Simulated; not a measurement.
# I2CH2, PBE: a self-consistent calculation at fixed positions

Program: an electronic-structure code (development build), plane waves with its own PAW datasets. The cell is disordered. It was generated, and needn't be a real material.

## Input

Lengths are in Å, energies in eV and positions fractional. Keys for the starting density, mixing and convergence are left out.

```yaml
crystal:
  lattice:
    - [5.194038, -0.004665, 0.125478]
    - [-0.311725, 4.517355, -0.322176]
    - [0.04699, 1.29245, 5.487273]
  atoms:
    - { symbol: I, position: [0.045391, 0.90509, 0.464947] }
    - { symbol: I, position: [0.587498, 0.427984, 0.171022] }
    - { symbol: C, position: [0.539665, 0.003747, 0.771064] }
    - { symbol: H, position: [0.186534, 0.468693, 0.843343] }
    - { symbol: H, position: [0.9137, 0.018607, 0.978328] }
kpoints:
  mp_grid: { grid: [4, 4, 3], shift: [0.5, 0.5, 0.0] }
magnetization:
  spin_polarized: false
scf:
  occupations: { method: fermi_dirac }
  lower_state_search: "off"
hamiltonian:
  pseudopotentials: { kind: paw }
  xc: pbe
basis:
  ecutwfc: 420
```

## Result

- Free energy: -15297.4340 eV per cell, -3059.4868 eV per atom (its zero depends on the PAW datasets)
- Energy extrapolated to zero smearing: -15297.3650 eV per cell
- Valence electrons: 40
- k-points at the start of the run: 24
- Spin: not polarised

Electrons near each atom are the smooth valence density's integral over a sphere (radii in Å: I 1.40, C 1.06, H 0.66). The spheres may overlap, only waves up to 11 Å⁻¹ are summed, and the values aren't ionic charges.

| Atom | Electrons |
|---|---|
| I 1 | 14.85 |
| I 2 | 14.85 |
| C 3 | 2.82 |
| H 4 | 0.41 |
| H 5 | 0.42 |

Long-wave Fourier components of the smooth valence density, as its integral over the cell times exp(-iG·r), in electrons:

| h k l | d, Å | Re | Im |
|---|---|---|---|
| 0 0 1 | 5.561 | -5.36 | -11.6 |
| 1 0 0 | 5.177 | -0.52 | 3.79 |
| 0 1 0 | 4.469 | 1.98 | 1.30 |
| 1 0 1 | 3.874 | -11.2 | 10.8 |
| 0 1 1 | 3.795 | -17.0 | 0.24 |
| 1 0 -1 | 3.710 | -19.9 | 2.09 |
| 1 -1 0 | 3.520 | 11.4 | -16.7 |
| 1 1 0 | 3.261 | 18.9 | 3.63 |
| 0 1 -1 | 3.238 | -9.98 | -16.6 |
| 1 -1 -1 | 3.115 | 6.76 | 12.8 |
| 1 1 1 | 3.010 | -5.62 | -16.0 |
| 1 -1 1 | 2.852 | -13.1 | -3.72 |
| 0 0 2 | 2.780 | 1.92 | -2.79 |
| 1 1 -1 | 2.650 | -3.00 | 8.89 |

This state isn't known to be the ground state.
